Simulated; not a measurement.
# Ge4Ca2Be4, a composed functional: a self-consistent calculation at fixed positions

Program: an electronic-structure code (development build), plane waves with its own PAW datasets. The cell is strained, with displaced atoms. It was generated, and needn't be a real material.

## Input

Lengths are in Å, energies in eV and positions fractional. Keys for the starting density, mixing and convergence are left out.

```yaml
crystal:
  lattice:
    - [3.968203, 0.010154, 0.025489]
    - [0.010154, 3.972454, -0.015814]
    - [0.062899, -0.039023, 9.627792]
  atoms:
    - { symbol: Ge, position: [0.243081, 0.252867, 0.373301] }
    - { symbol: Ge, position: [0.75066, 0.75143, 0.632738] }
    - { symbol: Ca, position: [0.283091, 0.25572, 0.753007] }
    - { symbol: Ca, position: [0.745035, 0.773496, 0.251209] }
    - { symbol: Be, position: [0.214439, 0.255952, 0.105185] }
    - { symbol: Be, position: [0.75158, 0.733843, 0.886657] }
    - { symbol: Ge, position: [0.744624, 0.253747, 0.006722] }
    - { symbol: Ge, position: [0.24736, 0.735653, 0.004132] }
    - { symbol: Be, position: [0.758037, 0.252318, 0.496263] }
    - { symbol: Be, position: [0.262502, 0.753174, 0.497234] }
kpoints:
  mp_grid: { grid: [3, 3, 1], shift: [0, 0, 0] }
magnetization:
  spin_polarized: false
scf:
  occupations: { method: fermi_dirac }
hamiltonian:
  pseudopotentials: { kind: paw }
  xc:
    exchange: hjs_pbesol
    correlation: pbesol
    exx: { coeff: 0.301, omega: 0.234 }
basis:
  ecutwfc: 420
```

## Result

The hybrid ran on the mesh above. Its free energy and density were then corrected to a 5×5×2 mesh, by adding the change that a PBEsol run showed between the two meshes.

- Free energy: -21048.0811 eV per cell, -2104.8081 eV per atom (its zero depends on the PAW datasets)
- Valence electrons: 84
- k-points at the start of the run: 5
- Spin: not polarised

Electrons near each atom are the smooth valence density's integral over a sphere (radii in Å: Ge 1.40, Ca 1.40, Be 1.31). The spheres may overlap, only waves up to 11 Å⁻¹ are summed, and the values aren't ionic charges.

| Atom | Electrons |
|---|---|
| Ge 1 | 13.22 |
| Ge 2 | 13.18 |
| Ca 3 | 8.54 |
| Ca 4 | 8.55 |
| Be 5 | 2.38 |
| Be 6 | 2.19 |
| Ge 7 | 13.29 |
| Ge 8 | 13.28 |
| Be 9 | 1.96 |
| Be 10 | 1.95 |

Long-wave Fourier components of the smooth valence density, as its integral over the cell times exp(-iG·r), in electrons:

| h k l | d, Å | Re | Im |
|---|---|---|---|
| 0 0 1 | 9.627 | 7.68 | -0.57 |
| 0 0 2 | 4.814 | 9.96 | -1.04 |
| 0 1 0 | 3.972 | -0.74 | -0.14 |
| 1 0 0 | 3.968 | -1.08 | 0.15 |
| 1 0 1 | 3.685 | -4.21 | -1.50 |
| 0 1 -1 | 3.683 | 2.87 | 1.06 |
| 0 1 1 | 3.662 | -5.41 | -0.95 |
| 1 0 -1 | 3.652 | 3.49 | 1.67 |
| 0 0 3 | 3.209 | 33.2 | -3.07 |
| 1 0 2 | 3.081 | 20.1 | -0.76 |
| 0 1 -2 | 3.076 | -20.0 | -0.54 |
| 0 1 2 | 3.052 | 16.4 | -1.02 |
| 1 0 -2 | 3.042 | -17.6 | -1.17 |
| 1 1 0 | 2.815 | -10.3 | 2.61 |

This state isn't known to be the ground state.
